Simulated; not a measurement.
# Ni, PBE: a self-consistent calculation at fixed positions

Program: an electronic-structure code (development build), plane waves with its own PAW datasets. The system is an isolated atom, molecule or cluster in a periodic box.

## Input

Lengths are in Å, energies in eV and positions fractional. Keys for the starting density, mixing and convergence are left out.

```yaml
crystal:
  lattice:
    - [8.646222, 0.0, 0.0]
    - [0.0, 5.776849, 0.0]
    - [0.0, 0.0, 8.189661]
  atoms:
    - { symbol: Ni, position: [0.704043, 0.693907, 0.238122] }
kpoints:
  mp_grid: { grid: [1, 1, 1], shift: [0.0, 0.0, 0.0] }
magnetization:
  spin_polarized: false
scf:
  occupations: { method: fermi_dirac }
  lower_state_search: "off"
hamiltonian:
  pseudopotentials: { kind: paw }
  xc: pbe
basis:
  ecutwfc: 420
```

## Result

- Free energy: -5834.8247 eV per cell, -5834.8247 eV per atom (its zero depends on the PAW datasets)
- Energy extrapolated to zero smearing: -5834.5884 eV per cell
- Valence electrons: 18
- k-points at the start of the run: 1
- Spin: not polarised

Electrons near each atom are the smooth valence density's integral over a sphere (radii in Å: Ni 1.38). The spheres may overlap, only waves up to 11 Å⁻¹ are summed, and the values aren't ionic charges.

| Atom | Electrons |
|---|---|
| Ni 1 | 16.79 |

Long-wave Fourier components of the smooth valence density, as its integral over the cell times exp(-iG·r), in electrons:

| h k l | d, Å | Re | Im |
|---|---|---|---|
| 1 0 0 | 8.646 | -4.91 | 16.5 |
| 0 0 1 | 8.190 | 1.28 | -17.1 |
| 1 0 1 | 5.946 | 15.4 | 5.87 |
| 1 0 -1 | 5.946 | -16.1 | -3.51 |
| 0 1 0 | 5.777 | -5.65 | 15.4 |
| 1 1 0 | 4.803 | -12.7 | -9.46 |
| 1 -1 0 | 4.803 | 15.8 | -1.01 |
| 0 1 1 | 4.721 | 14.3 | 6.53 |
| 0 1 -1 | 4.721 | -15.1 | -4.32 |
| 2 0 0 | 4.323 | -13.0 | -8.44 |
| 1 1 1 | 4.143 | -10.0 | 11.5 |
| 1 1 -1 | 4.143 | 8.19 | -12.9 |
| 1 -1 1 | 4.143 | 0.17 | -15.3 |
| 1 -1 -1 | 4.143 | 2.10 | 15.1 |

This state isn't known to be the ground state.
